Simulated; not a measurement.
# F6CsCu, PBE0: a self-consistent calculation at fixed positions

Program: an electronic-structure code (development build), plane waves with its own PAW datasets. The cell is a known structure type with other elements put in, at an estimated volume. It was generated, and needn't be a real material.

## Input

Lengths are in Å, energies in eV and positions fractional. Keys for the starting density, mixing and convergence are left out.

```yaml
crystal:
  lattice:
    - [4.983299, 0.0, 0.0]
    - [-0.564208, 4.951257, 0.0]
    - [-0.564208, -0.632155, 4.910738]
  atoms:
    - { symbol: F, position: [0.0778, 0.8089, 0.7042] }
    - { symbol: F, position: [0.7042, 0.0778, 0.8089] }
    - { symbol: F, position: [0.8089, 0.7042, 0.0778] }
    - { symbol: F, position: [0.9222, 0.1911, 0.2958] }
    - { symbol: F, position: [0.2958, 0.9222, 0.1911] }
    - { symbol: F, position: [0.1911, 0.2958, 0.9222] }
    - { symbol: Cs, position: [0.5, 0.5, 0.5] }
    - { symbol: Cu, position: [0.0, 0.0, 0.0] }
kpoints:
  mp_grid: { grid: [2, 2, 2], shift: [0, 0, 0] }
magnetization:
  spin_polarized: false
scf:
  occupations: { method: fermi_dirac }
hamiltonian:
  pseudopotentials: { kind: paw }
  xc: pbe0
basis:
  ecutwfc: 420
```

## Result

The hybrid ran on the mesh above. Its free energy and density were then corrected to a 4×4×4 mesh, by adding the change that a PBE run showed between the two meshes.

- Free energy: -17141.7473 eV per cell, -2142.7184 eV per atom (its zero depends on the PAW datasets)
- Valence electrons: 70
- k-points at the start of the run: 4
- Spin: not polarised

Electrons near each atom are the smooth valence density's integral over a sphere (radii in Å: F 0.96, Cs 1.40, Cu 1.40). The spheres may overlap, only waves up to 11 Å⁻¹ are summed, and the values aren't ionic charges.

| Atom | Electrons |
|---|---|
| F 1 | 6.66 |
| F 2 | 6.66 |
| F 3 | 6.66 |
| F 4 | 6.66 |
| F 5 | 6.66 |
| F 6 | 6.66 |
| Cs 7 | 6.70 |
| Cu 8 | 21.18 |

Long-wave Fourier components of the smooth valence density, as its integral over the cell times exp(-iG·r), in electrons:

| h k l | d, Å | Re | Im |
|---|---|---|---|
| 0 1 0 | 4.911 | 23.1 | 0.00 |
| 1 0 0 | 4.911 | 23.1 | 0.00 |
| 0 0 1 | 4.911 | 23.1 | 0.00 |
| 0 1 -1 | 3.718 | 19.2 | 0.00 |
| 1 0 -1 | 3.718 | 19.2 | 0.00 |
| 1 -1 0 | 3.718 | 19.2 | 0.00 |
| 1 0 1 | 3.270 | 17.6 | 0.00 |
| 1 1 0 | 3.270 | 17.6 | 0.00 |
| 0 1 1 | 3.270 | 17.6 | 0.00 |
| 1 -1 1 | 2.964 | 16.1 | 0.00 |
| 1 -1 -1 | 2.964 | 16.1 | 0.00 |
| 1 1 -1 | 2.964 | 16.1 | 0.00 |
| 1 1 1 | 2.530 | -13.6 | 0.00 |
| 0 2 0 | 2.455 | 4.73 | 0.00 |

This state isn't known to be the ground state.
